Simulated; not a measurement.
# Sn, PBEsol: a self-consistent calculation at fixed positions

Program: an electronic-structure code (development build), plane waves with its own PAW datasets. The cell is a known structure type with other elements put in, then strained and with its atoms displaced. It was generated, and needn't be a real material.

## Input

Lengths are in Å, energies in eV and positions fractional. Keys for the starting density, mixing and convergence are left out.

```yaml
crystal:
  lattice:
    - [-0.014849, 2.481131, 2.433769]
    - [2.488307, -0.023911, 2.442831]
    - [2.535471, 2.537357, -0.071075]
  atoms:
    - { symbol: Sn, position: [0.026397, 0.013529, 0.045822] }
kpoints:
  mp_grid: { grid: [6, 6, 6], shift: [0.0, 0.5, 0.0] }
magnetization:
  spin_polarized: false
scf:
  occupations: { method: gaussian, width: 0.1016 }
  lower_state_search: "off"
hamiltonian:
  pseudopotentials: { kind: paw }
  xc: pbesol
basis:
  ecutwfc: 420
```

## Result

- Free energy: -5949.6423 eV per cell, -5949.6423 eV per atom (its zero depends on the PAW datasets)
- Energy extrapolated to zero smearing: -5949.6399 eV per cell
- Valence electrons: 14
- k-points at the start of the run: 108
- Spin: not polarised

Electrons near each atom are the smooth valence density's integral over a sphere (radii in Å: Sn 1.40). The spheres may overlap, only waves up to 11 Å⁻¹ are summed, and the values aren't ionic charges.

| Atom | Electrons |
|---|---|
| Sn 1 | 12.03 |

Long-wave Fourier components of the smooth valence density, as its integral over the cell times exp(-iG·r), in electrons:

| h k l | d, Å | Re | Im |
|---|---|---|---|
| 0 0 1 | 2.959 | 7.67 | -2.27 |
| 0 1 0 | 2.886 | 7.78 | -0.66 |
| 1 0 0 | 2.872 | 7.68 | -1.29 |
| 1 1 1 | 2.849 | 6.63 | -3.96 |
| 1 0 1 | 2.520 | 6.16 | -3.00 |
| 0 1 1 | 2.519 | 6.38 | -2.50 |
| 1 1 0 | 2.472 | 6.51 | -1.67 |
| 0 1 -1 | 1.794 | 4.40 | 0.91 |
| 1 1 2 | 1.792 | 3.04 | -3.30 |
| 1 0 -1 | 1.786 | 4.43 | 0.54 |
| 1 -1 0 | 1.771 | 4.39 | -0.35 |
| 1 2 1 | 1.743 | 3.48 | -2.51 |
| 2 1 1 | 1.737 | 3.26 | -2.77 |
| 1 0 2 | 1.539 | 2.54 | -2.33 |

This state isn't known to be the ground state.
